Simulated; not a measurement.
# Ag2Zr2, a composed functional: a self-consistent calculation at fixed positions

Program: an electronic-structure code (development build), plane waves with its own PAW datasets. The cell matches entry 1509569 of the Crystallography Open Database, at 0.981 times its volume per atom.

## Input

Lengths are in Å, energies in eV and positions fractional. Keys for the starting density, mixing and convergence are left out.

```yaml
crystal:
  lattice:
    - [3.446168, 0.0, 0.0]
    - [0.0, 3.446168, 0.0]
    - [0.0, 0.0, 6.561432]
  atoms:
    - { symbol: Ag, position: [0.0, 0.5, 0.105] }
    - { symbol: Ag, position: [0.5, 0.0, 0.895] }
    - { symbol: Zr, position: [0.0, 0.5, 0.645] }
    - { symbol: Zr, position: [0.5, 0.0, 0.355] }
kpoints:
  mp_grid: { grid: [3, 3, 2], shift: [0, 0, 0] }
magnetization:
  spin_polarized: false
scf:
  occupations: { method: fermi_dirac, width: 0.0825 }
hamiltonian:
  pseudopotentials: { kind: paw }
  xc: { exchange: pbe, correlation: pbe, exx: { coeff: 0.075 } }
basis:
  ecutwfc: 420
```

## Result

The hybrid ran on the mesh above. Its free energy and density were then corrected to a 5×5×3 mesh, by adding the change that a PBE run showed between the two meshes.

- Free energy: -23551.9451 eV per cell, -5887.9863 eV per atom (its zero depends on the PAW datasets)
- Valence electrons: 62
- k-points at the start of the run: 6
- Spin: not polarised

Electrons near each atom are the smooth valence density's integral over a sphere (radii in Å: Ag 1.40, Zr 1.40). The spheres may overlap, only waves up to 11 Å⁻¹ are summed, and the values aren't ionic charges.

| Atom | Electrons |
|---|---|
| Ag 1 | 18.25 |
| Ag 2 | 18.25 |
| Zr 3 | 9.99 |
| Zr 4 | 9.99 |

Long-wave Fourier components of the smooth valence density, as its integral over the cell times exp(-iG·r), in electrons:

| h k l | d, Å | Re | Im |
|---|---|---|---|
| 0 0 1 | 6.561 | 14.9 | 0.00 |
| 0 0 2 | 3.281 | 3.56 | 0.00 |
| 0 1 1 | 3.051 | 0.00 | 6.27 |
| 0 1 -1 | 3.051 | 0.00 | -6.27 |
| 1 0 1 | 3.051 | 0.00 | -6.27 |
| 1 0 -1 | 3.051 | 0.00 | 6.27 |
| 1 1 0 | 2.437 | -29.8 | 0.00 |
| 1 -1 0 | 2.437 | -29.8 | 0.00 |
| 0 1 2 | 2.376 | 0.00 | 28.1 |
| 0 1 -2 | 2.376 | 0.00 | -28.1 |
| 1 0 2 | 2.376 | 0.00 | -28.1 |
| 1 0 -2 | 2.376 | 0.00 | 28.1 |
| 1 1 1 | 2.284 | -10.6 | 0.00 |
| 1 1 -1 | 2.284 | -10.6 | 0.00 |

This state isn't known to be the ground state.
